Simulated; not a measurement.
# InDy, PBE: a self-consistent calculation at fixed positions

Program: an electronic-structure code (development build), plane waves with its own PAW datasets. The cell is a known structure type with other elements put in, then strained and with its atoms displaced. It was generated, and needn't be a real material.

## Input

Lengths are in Å, energies in eV and positions fractional. Keys for the starting density, mixing and convergence are left out.

```yaml
crystal:
  lattice:
    - [3.823402, -0.030017, -0.063664]
    - [-0.030017, 3.793452, -0.060028]
    - [-0.063664, -0.060028, 3.772006]
  atoms:
    - { symbol: In, position: [0.980508, 0.091125, 0.997092] }
    - { symbol: Dy, position: [0.505195, 0.50983, 0.452688] }
kpoints:
  mp_grid: { grid: [5, 5, 5], shift: [0.5, 0.5, 0.5] }
magnetization:
  spin_polarized: false
scf:
  occupations: { method: fermi_dirac }
  lower_state_search: "off"
hamiltonian:
  pseudopotentials: { kind: paw }
  xc: pbe
basis:
  ecutwfc: 420
```

## Result

- Free energy: -16200.5657 eV per cell, -8100.2828 eV per atom (its zero depends on the PAW datasets)
- Energy extrapolated to zero smearing: -16200.1796 eV per cell
- Valence electrons: 33
- k-points at the start of the run: 63
- Spin: not polarised

Electrons near each atom are the smooth valence density's integral over a sphere (radii in Å: In 1.40, Dy 1.40). The spheres may overlap, only waves up to 11 Å⁻¹ are summed, and the values aren't ionic charges.

| Atom | Electrons |
|---|---|
| In 1 | 11.55 |
| Dy 2 | 17.91 |

Long-wave Fourier components of the smooth valence density, as its integral over the cell times exp(-iG·r), in electrons:

| h k l | d, Å | Re | Im |
|---|---|---|---|
| 1 0 0 | 3.821 | -5.60 | 1.60 |
| 0 1 0 | 3.792 | -6.95 | -4.06 |
| 0 0 1 | 3.769 | -4.87 | -4.12 |
| 1 0 -1 | 2.730 | 18.0 | -3.11 |
| 0 1 -1 | 2.717 | 16.7 | -7.96 |
| 1 -1 0 | 2.714 | 17.0 | 4.72 |
| 1 1 0 | 2.670 | 17.6 | -4.02 |
| 1 0 1 | 2.639 | 17.7 | 3.93 |
| 0 1 1 | 2.631 | 16.8 | -0.81 |
| 1 1 -1 | 2.228 | -4.35 | 1.34 |
| 1 -1 -1 | 2.204 | -5.33 | 5.95 |
| 1 -1 1 | 2.201 | -5.26 | 0.34 |
| 1 1 1 | 2.132 | -4.65 | -4.05 |
| 2 0 0 | 1.911 | 12.5 | 0.53 |

This state isn't known to be the ground state.
